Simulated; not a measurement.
# O6W2, r2SCAN: a self-consistent calculation at fixed positions

Program: an electronic-structure code (development build), plane waves with its own PAW datasets. The cell matches entry 1521534 of the Crystallography Open Database, at 1.000 times its volume per atom.

## Input

Lengths are in Å, energies in eV and positions fractional. Keys for the starting density, mixing and convergence are left out.

```yaml
crystal:
  lattice:
    - [5.558, 0.0, 0.0]
    - [0.0, 5.558, 0.0]
    - [0.0, 0.0, 3.745]
  atoms:
    - { symbol: O, position: [0.25, 0.25, 0.478] }
    - { symbol: O, position: [0.75, 0.75, 0.522] }
    - { symbol: W, position: [0.25, 0.25, 0.9271] }
    - { symbol: W, position: [0.75, 0.75, 0.0729] }
    - { symbol: O, position: [0.0, 0.0, 0.0] }
    - { symbol: O, position: [0.5, 0.0, 0.0] }
    - { symbol: O, position: [0.5, 0.5, 0.0] }
    - { symbol: O, position: [0.0, 0.5, 0.0] }
kpoints:
  mp_grid: { grid: [3, 3, 5], shift: [0.5, 0.5, 0.0] }
magnetization:
  spin_polarized: false
scf:
  occupations: { method: gaussian, width: 0.1346 }
  lower_state_search: "off"
hamiltonian:
  pseudopotentials: { kind: paw }
  xc: r2scan
basis:
  ecutwfc: 500
```

## Result

- Free energy: -24207.6581 eV per cell, -3025.9573 eV per atom (its zero depends on the PAW datasets)
- Energy extrapolated to zero smearing: -24207.6581 eV per cell
- Valence electrons: 64
- k-points at the start of the run: 9
- Spin: not polarised

Electrons near each atom are the smooth valence density's integral over a sphere (radii in Å: O 0.95, W 1.40). The spheres may overlap, only waves up to 11 Å⁻¹ are summed, and the values aren't ionic charges.

| Atom | Electrons |
|---|---|
| O 1 | 5.95 |
| O 2 | 5.95 |
| W 3 | 13.38 |
| W 4 | 13.38 |
| O 5 | 5.73 |
| O 6 | 5.73 |
| O 7 | 5.73 |
| O 8 | 5.73 |

Long-wave Fourier components of the smooth valence density, as its integral over the cell times exp(-iG·r), in electrons:

| h k l | d, Å | Re | Im |
|---|---|---|---|
| 1 1 0 | 3.930 | -27.9 | 0.00 |
| 1 -1 0 | 3.930 | 27.9 | 0.00 |
| 0 0 1 | 3.745 | 25.6 | 0.00 |
| 0 1 1 | 3.106 | 5.29 | 0.00 |
| 0 1 -1 | 3.106 | -5.29 | 0.00 |
| 1 0 1 | 3.106 | 5.29 | 0.00 |
| 1 0 -1 | 3.106 | -5.29 | 0.00 |
| 0 2 0 | 2.779 | -4.39 | 0.00 |
| 2 0 0 | 2.779 | -4.39 | 0.00 |
| 1 1 1 | 2.711 | -2.93 | 0.00 |
| 1 1 -1 | 2.711 | -2.93 | 0.00 |
| 1 -1 1 | 2.711 | 2.93 | 0.00 |
| 1 -1 -1 | 2.711 | 2.93 | 0.00 |
| 0 2 1 | 2.232 | 12.2 | 0.00 |

This state isn't known to be the ground state.
